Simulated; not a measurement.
# Li2PbSnS4, a composed functional: a self-consistent calculation at fixed positions

Program: an electronic-structure code (development build), plane waves with its own PAW datasets. The cell is a known structure type with other elements put in, then strained and with its atoms displaced. It was generated, and needn't be a real material.

## Input

Lengths are in Å, energies in eV and positions fractional. Keys for the starting density, mixing and convergence are left out.

```yaml
crystal:
  lattice:
    - [-3.325852, 3.341996, 4.056448]
    - [3.360882, -3.439759, 4.167407]
    - [3.33136, 3.445267, -4.138137]
  atoms:
    - { symbol: Li, position: [0.740207, 0.279021, 0.500628] }
    - { symbol: Li, position: [0.242897, 0.720215, 0.453736] }
    - { symbol: Pb, position: [0.482065, 0.515214, 0.029933] }
    - { symbol: Sn, position: [0.992807, 0.016496, 0.00428] }
    - { symbol: S, position: [0.348746, 0.368766, 0.388045] }
    - { symbol: S, position: [0.695333, 0.034833, 0.011035] }
    - { symbol: S, position: [0.929806, 0.932385, 0.571316] }
    - { symbol: S, position: [0.064396, 0.637584, 0.00234] }
kpoints:
  mp_grid: { grid: [4, 4, 4], shift: [0.0, 0.5, 0.0] }
magnetization:
  spin_polarized: false
scf:
  occupations: { method: methfessel_paxton, width: 0.0166 }
  lower_state_search: "off"
hamiltonian:
  pseudopotentials: { kind: paw }
  xc: { exchange: r2scan, correlation: pbesol }
basis:
  ecutwfc: 500
```

## Result

- Free energy: -22033.2152 eV per cell, -2754.1519 eV per atom (its zero depends on the PAW datasets)
- Energy extrapolated to zero smearing: -22033.2152 eV per cell
- Valence electrons: 58
- k-points at the start of the run: 32
- Spin: not polarised

Electrons near each atom are the smooth valence density's integral over a sphere (radii in Å: Li 1.40, Pb 1.40, Sn 1.40, S 1.32). The spheres may overlap, only waves up to 11 Å⁻¹ are summed, and the values aren't ionic charges.

| Atom | Electrons |
|---|---|
| Li 1 | 2.58 |
| Li 2 | 2.74 |
| Pb 3 | 11.74 |
| Sn 4 | 13.06 |
| S 5 | 5.50 |
| S 6 | 6.00 |
| S 7 | 5.37 |
| S 8 | 5.39 |

Long-wave Fourier components of the smooth valence density, as its integral over the cell times exp(-iG·r), in electrons:

| h k l | d, Å | Re | Im |
|---|---|---|---|
| 0 1 -1 | 5.296 | 3.70 | -2.12 |
| 0 1 0 | 5.212 | 2.07 | 0.92 |
| 1 0 0 | 5.173 | 4.64 | 0.05 |
| 1 0 -1 | 5.168 | 5.54 | -2.41 |
| 0 0 1 | 4.769 | 18.0 | -4.20 |
| 1 -1 0 | 4.761 | 18.8 | 5.95 |
| 1 1 -1 | 4.111 | 10.2 | 2.38 |
| 1 -1 1 | 3.393 | 11.3 | 2.46 |
| 1 -1 -1 | 3.346 | 9.58 | 5.82 |
| 0 2 -1 | 3.147 | 19.6 | -11.1 |
| 1 1 -2 | 3.130 | 19.7 | 11.5 |
| 1 1 0 | 3.098 | 19.7 | 10.4 |
| 2 0 -1 | 3.077 | 17.0 | -5.38 |
| 1 -2 1 | 2.862 | -0.38 | 7.04 |

This state isn't known to be the ground state.
